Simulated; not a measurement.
# CdF, BLYP: a self-consistent calculation at fixed positions

Program: an electronic-structure code (development build), plane waves with its own PAW datasets. The cell is a known structure type with other elements put in, at an estimated volume. It was generated, and needn't be a real material.

## Input

Lengths are in Å, energies in eV and positions fractional. Keys for the starting density, mixing and convergence are left out.

```yaml
crystal:
  lattice:
    - [0.0, 2.755436, 2.755436]
    - [2.755436, 0.0, 2.755436]
    - [2.755436, 2.755436, 0.0]
  atoms:
    - { symbol: Cd, position: [0.0, 0.0, 0.0] }
    - { symbol: F, position: [0.5, 0.5, 0.5] }
kpoints:
  mp_grid: { grid: [6, 6, 6], shift: [0.0, 0.0, 0.0] }
magnetization:
  spin_polarized: false
scf:
  occupations: { method: methfessel_paxton, width: 0.2785 }
  lower_state_search: "off"
hamiltonian:
  pseudopotentials: { kind: paw }
  xc: blyp
basis:
  ecutwfc: 420
```

## Result

- Free energy: -9080.6676 eV per cell, -4540.3338 eV per atom (its zero depends on the PAW datasets)
- Energy extrapolated to zero smearing: -9080.6635 eV per cell
- Valence electrons: 27
- k-points at the start of the run: 16
- Spin: not polarised

Electrons near each atom are the smooth valence density's integral over a sphere (radii in Å: Cd 1.40, F 0.96). The spheres may overlap, only waves up to 11 Å⁻¹ are summed, and the values aren't ionic charges.

| Atom | Electrons |
|---|---|
| Cd 1 | 18.40 |
| F 2 | 6.59 |

Long-wave Fourier components of the smooth valence density, as its integral over the cell times exp(-iG·r), in electrons:

| h k l | d, Å | Re | Im |
|---|---|---|---|
| 0 0 1 | 3.182 | 8.27 | 0.00 |
| 0 1 0 | 3.182 | 8.27 | 0.00 |
| 1 0 0 | 3.182 | 8.27 | 0.00 |
| 1 1 1 | 3.182 | 8.27 | 0.00 |
| 0 1 1 | 2.755 | 17.9 | 0.00 |
| 1 0 1 | 2.755 | 17.9 | 0.00 |
| 1 1 0 | 2.755 | 17.9 | 0.00 |
| 0 1 -1 | 1.948 | 12.8 | 0.00 |
| 1 0 -1 | 1.948 | 12.8 | 0.00 |
| 1 1 2 | 1.948 | 12.8 | 0.00 |
| 1 2 1 | 1.948 | 12.8 | 0.00 |
| 1 -1 0 | 1.948 | 12.8 | 0.00 |
| 2 1 1 | 1.948 | 12.8 | 0.00 |
| 0 1 2 | 1.662 | 4.05 | 0.00 |

This state isn't known to be the ground state.
